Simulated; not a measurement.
# Ga2B2O6, r2SCAN: a self-consistent calculation at fixed positions

Program: an electronic-structure code (development build), plane waves with its own PAW datasets. The cell is strained, with displaced atoms. It was generated, and needn't be a real material.

## Input

Lengths are in Å, energies in eV and positions fractional. Keys for the starting density, mixing and convergence are left out.

```yaml
crystal:
  lattice:
    - [2.288939, 3.950955, 0.013349]
    - [-2.270333, 3.940213, 0.043497]
    - [-0.03742, -2.596405, 4.726261]
  atoms:
    - { symbol: Ga, position: [0.003408, 0.00938, 0.003413] }
    - { symbol: Ga, position: [0.499793, 0.504588, 0.482579] }
    - { symbol: B, position: [0.258976, 0.253732, 0.7601] }
    - { symbol: B, position: [0.746238, 0.755528, 0.255125] }
    - { symbol: O, position: [0.566573, 0.913234, 0.736834] }
    - { symbol: O, position: [0.271458, 0.549424, 0.755352] }
    - { symbol: O, position: [0.930627, 0.247611, 0.746847] }
    - { symbol: O, position: [0.429186, 0.076114, 0.255193] }
    - { symbol: O, position: [0.755671, 0.419317, 0.234548] }
    - { symbol: O, position: [0.045311, 0.755571, 0.250073] }
kpoints:
  mp_grid: { grid: [5, 5, 4], shift: [0.5, 0.0, 0.5] }
magnetization:
  spin_polarized: false
scf:
  occupations: { method: cold, width: 0.0316 }
  lower_state_search: "off"
hamiltonian:
  pseudopotentials: { kind: paw }
  xc: r2scan
basis:
  ecutwfc: 500
```

## Result

- Free energy: -11311.9192 eV per cell, -1131.1919 eV per atom (its zero depends on the PAW datasets)
- Energy extrapolated to zero smearing: -11311.9192 eV per cell
- Valence electrons: 68
- k-points at the start of the run: 50
- Spin: not polarised

Electrons near each atom are the smooth valence density's integral over a sphere (radii in Å: Ga 1.40, B 1.15, O 0.95). The spheres may overlap, only waves up to 11 Å⁻¹ are summed, and the values aren't ionic charges.

| Atom | Electrons |
|---|---|
| Ga 1 | 12.99 |
| Ga 2 | 13.05 |
| B 3 | 4.50 |
| B 4 | 4.66 |
| O 5 | 5.90 |
| O 6 | 5.94 |
| O 7 | 5.90 |
| O 8 | 5.93 |
| O 9 | 5.95 |
| O 10 | 5.98 |

Long-wave Fourier components of the smooth valence density, as the integral over the cell of the density times exp(-iG·r), in electrons:

| h k l | d, Å | Re | Im |
|---|---|---|---|
| 0 0 1 | 4.745 | 0.09 | -1.34 |
| 0 1 0 | 3.815 | -0.17 | -0.93 |
| 1 0 0 | 3.807 | -0.35 | 0.42 |
| 1 1 -1 | 3.788 | -0.16 | 0.06 |
| 1 1 0 | 3.472 | 14.6 | -1.08 |
| 1 0 -1 | 3.464 | 14.6 | 0.22 |
| 0 1 -1 | 3.420 | 14.1 | -1.25 |
| 0 1 1 | 2.665 | 18.6 | -0.87 |
| 1 0 1 | 2.640 | 20.7 | -0.33 |
| 1 1 -2 | 2.624 | 20.8 | -2.35 |
| 0 0 2 | 2.372 | -8.41 | 0.52 |
| 1 1 1 | 2.325 | 1.33 | -1.14 |
| 1 0 -2 | 2.315 | -1.04 | 1.31 |
| 0 1 -2 | 2.287 | 0.44 | 2.13 |

This state isn't known to be the ground state.
